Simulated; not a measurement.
# BaO3Ti, PBE with spin-orbit coupling: a self-consistent calculation at fixed positions

Program: an electronic-structure code (development build), plane waves with its own PAW datasets. The cell matches entry 4124842 of the Crystallography Open Database, at 1.029 times its volume per atom.

## Input

Lengths are in Å, energies in eV and positions fractional. Keys for the starting density, mixing and convergence are left out.

```yaml
crystal:
  lattice:
    - [4.07203111, 0.0, 0.0]
    - [0.0, 4.07203111, 0.0]
    - [0.0, 0.0, 4.07203111]
  atoms:
    - { symbol: Ba, position: [0.0, 0.0, 0.0] }
    - { symbol: O, position: [0.5, 0.5, 0.0] }
    - { symbol: O, position: [0.0, 0.5, 0.5] }
    - { symbol: O, position: [0.5, 0.0, 0.5] }
    - { symbol: Ti, position: [0.5, 0.5, 0.5], spin: 1, spin_axis: [0.0, 0.0, 1.0] }
kpoints:
  mp_grid: { grid: [5, 5, 5], shift: [0.0, 0.0, 0.0] }
magnetization:
  noncollinear: true
  spin_orbit: true
scf:
  occupations: { method: fermi_dirac }
hamiltonian:
  pseudopotentials: { kind: paw_fr }
  xc: pbe
basis:
  ecutwfc: 420
```

## Result

- Free energy: -10164.3489 eV per cell, -2032.8698 eV per atom (its zero depends on the PAW datasets)
- Energy extrapolated to zero smearing: -10164.3489 eV per cell
- Valence electrons: 40
- k-points at the start of the run: 18
- Spin: spinor wavefunctions, with every site's spin moment under 0.01 μB

Electrons near each atom are the smooth valence density's integral over a sphere (radii in Å: Ba 1.40, O 0.95, Ti 1.40). The spheres may overlap, only waves up to 11 Å⁻¹ are summed, and the values aren't ionic charges.

| Atom | Electrons |
|---|---|
| Ba 1 | 7.41 |
| O 2 | 5.67 |
| O 3 | 5.67 |
| O 4 | 5.67 |
| Ti 5 | 11.43 |

Long-wave Fourier components of the smooth valence density, as its integral over the cell times exp(-iG·r), in electrons:

| h k l | d, Å | Re | Im |
|---|---|---|---|
| 0 0 1 | 4.072 | -8.53 | 0.00 |
| 0 1 0 | 4.072 | -8.53 | 0.00 |
| 1 0 0 | 4.072 | -8.53 | 0.00 |
| 0 1 1 | 2.879 | 5.68 | 0.00 |
| 0 1 -1 | 2.879 | 5.68 | 0.00 |
| 1 0 1 | 2.879 | 5.68 | 0.00 |
| 1 0 -1 | 2.879 | 5.68 | 0.00 |
| 1 1 0 | 2.879 | 5.68 | 0.00 |
| 1 -1 0 | 2.879 | 5.68 | 0.00 |
| 1 1 1 | 2.351 | 7.23 | 0.00 |
| 1 1 -1 | 2.351 | 7.23 | 0.00 |
| 1 -1 1 | 2.351 | 7.23 | 0.00 |
| 1 -1 -1 | 2.351 | 7.23 | 0.00 |
| 0 0 2 | 2.036 | 15.2 | 0.00 |

This state isn't known to be the ground state.
